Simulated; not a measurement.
# Se8Hg2Sn2Ag4, a composed functional: a self-consistent calculation at fixed positions

Program: an electronic-structure code (development build), plane waves with its own PAW datasets. The cell is a slab in vacuum. It was generated, and needn't be a real material.

## Input

Lengths are in Å, energies in eV and positions fractional. Keys for the starting density, mixing and convergence are left out.

```yaml
crystal:
  lattice:
    - [7.018024, 0.0, 0.0]
    - [0.338183, -8.372024, 0.0]
    - [0.0, 0.0, 16.197286]
  atoms:
    - { symbol: Se, position: [0.639216, 0.956344, 0.367131] }
    - { symbol: Se, position: [0.363347, 0.488919, 0.140931] }
    - { symbol: Hg, position: [0.613793, 0.999572, 0.079451] }
    - { symbol: Hg, position: [0.361193, 0.498213, 0.319513] }
    - { symbol: Se, position: [0.147756, 0.223909, 0.372589] }
    - { symbol: Se, position: [0.838006, 0.227438, 0.13047] }
    - { symbol: Se, position: [0.169892, 0.700292, 0.370127] }
    - { symbol: Se, position: [0.842761, 0.709632, 0.12027] }
    - { symbol: Sn, position: [0.372782, 0.968434, 0.302997] }
    - { symbol: Sn, position: [0.647776, 0.486111, 0.088148] }
    - { symbol: Ag, position: [0.160402, 0.261003, 0.082782] }
    - { symbol: Ag, position: [0.874429, 0.222544, 0.30154] }
    - { symbol: Ag, position: [0.194341, 0.754158, 0.07249] }
    - { symbol: Ag, position: [0.826793, 0.738816, 0.310912] }
    - { symbol: Se, position: [0.33978, 0.015706, 0.157179] }
    - { symbol: Se, position: [0.693469, 0.475388, 0.387339] }
kpoints:
  mp_grid: { grid: [3, 2, 1], shift: [0.0, 0.5, 0.0] }
magnetization:
  spin_polarized: false
scf:
  occupations: { method: gaussian, width: 0.0532 }
  lower_state_search: "off"
hamiltonian:
  pseudopotentials: { kind: paw }
  xc: { exchange: r2scan, correlation: pbe }
basis:
  ecutwfc: 500
```

## Result

- Free energy: -113958.4606 eV per cell, -7122.4038 eV per atom (its zero depends on the PAW datasets)
- Energy extrapolated to zero smearing: -113958.4441 eV per cell
- Valence electrons: 272
- k-points at the start of the run: 3
- Spin: not polarised

Electrons near each atom are the smooth valence density's integral over a sphere (radii in Å: Se 1.40, Hg 1.40, Sn 1.40, Ag 1.40). The spheres may overlap, only waves up to 11 Å⁻¹ are summed, and the values aren't ionic charges.

| Atom | Electrons |
|---|---|
| Se 1 | 15.44 |
| Se 2 | 15.38 |
| Hg 3 | 18.64 |
| Hg 4 | 18.70 |
| Se 5 | 15.09 |
| Se 6 | 15.14 |
| Se 7 | 15.16 |
| Se 8 | 15.08 |
| Sn 9 | 12.47 |
| Sn 10 | 12.55 |
| Ag 11 | 18.08 |
| Ag 12 | 18.11 |
| Ag 13 | 17.90 |
| Ag 14 | 18.06 |
| Se 15 | 15.38 |
| Se 16 | 14.91 |

Long-wave Fourier components of the smooth valence density, as its integral over the cell times exp(-iG·r), in electrons:

| h k l | d, Å | Re | Im |
|---|---|---|---|
| 0 0 1 | 16.197 | 32.3 | -192 |
| 0 1 0 | 8.372 | -3.61 | -0.15 |
| 0 0 2 | 8.099 | -22.9 | -9.93 |
| 0 1 1 | 7.437 | 7.31 | -1.28 |
| 0 1 -1 | 7.437 | 9.67 | -5.73 |
| 1 0 0 | 7.012 | -5.83 | -2.41 |
| 1 0 1 | 6.435 | -4.23 | -2.97 |
| 1 0 -1 | 6.435 | -3.49 | -11.1 |
| 0 1 2 | 5.821 | -10.6 | -6.51 |
| 0 1 -2 | 5.821 | 6.70 | 10.9 |
| 1 1 0 | 5.486 | -6.58 | -4.43 |
| 0 0 3 | 5.399 | 52.0 | -102 |
| 1 0 2 | 5.301 | -6.56 | 3.19 |
| 1 0 -2 | 5.301 | 7.53 | -8.76 |

This state isn't known to be the ground state.
